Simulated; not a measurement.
# Ru3B2Th, r2SCAN: a self-consistent calculation at fixed positions

Program: an electronic-structure code (development build), plane waves with its own PAW datasets. The cell is disordered. It was generated, and needn't be a real material.

## Input

Lengths are in Å, energies in eV and positions fractional. Keys for the starting density, mixing and convergence are left out.

```yaml
crystal:
  lattice:
    - [4.718526, -0.576115, 0.116745]
    - [0.325432, 3.782472, 0.957387]
    - [1.125418, -0.417759, 4.779299]
  atoms:
    - { symbol: Ru, position: [0.811399, 0.618531, 0.691009] }
    - { symbol: Ru, position: [0.053047, 0.426741, 0.196409] }
    - { symbol: Ru, position: [0.295439, 0.828907, 0.734358] }
    - { symbol: B, position: [0.494105, 0.472985, 0.469377] }
    - { symbol: B, position: [0.7246, 0.144073, 0.558693] }
    - { symbol: Th, position: [0.560113, 0.044473, 0.137422] }
kpoints:
  mp_grid: { grid: [4, 5, 4], shift: [0.0, 0.5, 0.0] }
magnetization:
  spin_polarized: false
scf:
  occupations: { method: fermi_dirac }
  lower_state_search: "off"
hamiltonian:
  pseudopotentials: { kind: paw }
  xc: r2scan
basis:
  ecutwfc: 500
```

## Result

- Free energy: -31227.4970 eV per cell, -5204.5828 eV per atom (its zero depends on the PAW datasets)
- Energy extrapolated to zero smearing: -31227.4158 eV per cell
- Valence electrons: 66
- k-points at the start of the run: 42
- Spin: not polarised

Electrons near each atom are the smooth valence density's integral over a sphere (radii in Å: Ru 1.40, B 1.15, Th 1.40). The spheres may overlap, only waves up to 11 Å⁻¹ are summed, and the values aren't ionic charges.

| Atom | Electrons |
|---|---|
| Ru 1 | 15.62 |
| Ru 2 | 15.30 |
| Ru 3 | 15.53 |
| B 4 | 3.07 |
| B 5 | 3.34 |
| Th 6 | 8.94 |

Long-wave Fourier components of the smooth valence density, as its integral over the cell times exp(-iG·r), in electrons:

| h k l | d, Å | Re | Im |
|---|---|---|---|
| 0 0 1 | 4.672 | -1.11 | 7.38 |
| 1 0 0 | 4.577 | 4.03 | 0.14 |
| 0 1 0 | 3.844 | -8.52 | 9.50 |
| 1 0 1 | 3.826 | -0.62 | -9.51 |
| 0 1 1 | 3.288 | -18.1 | -0.56 |
| 1 -1 0 | 3.063 | -17.0 | -3.28 |
| 1 0 -1 | 2.901 | 2.74 | 1.50 |
| 1 1 1 | 2.841 | 5.88 | 11.3 |
| 1 1 0 | 2.837 | -11.4 | -8.27 |
| 0 1 -1 | 2.727 | 19.0 | -7.53 |
| 1 -1 1 | 2.598 | 10.4 | 6.39 |
| 1 -1 -1 | 2.526 | -18.0 | 3.12 |
| 1 0 2 | 2.354 | -2.99 | -0.04 |
| 0 0 2 | 2.336 | -17.2 | -13.1 |

This state isn't known to be the ground state.
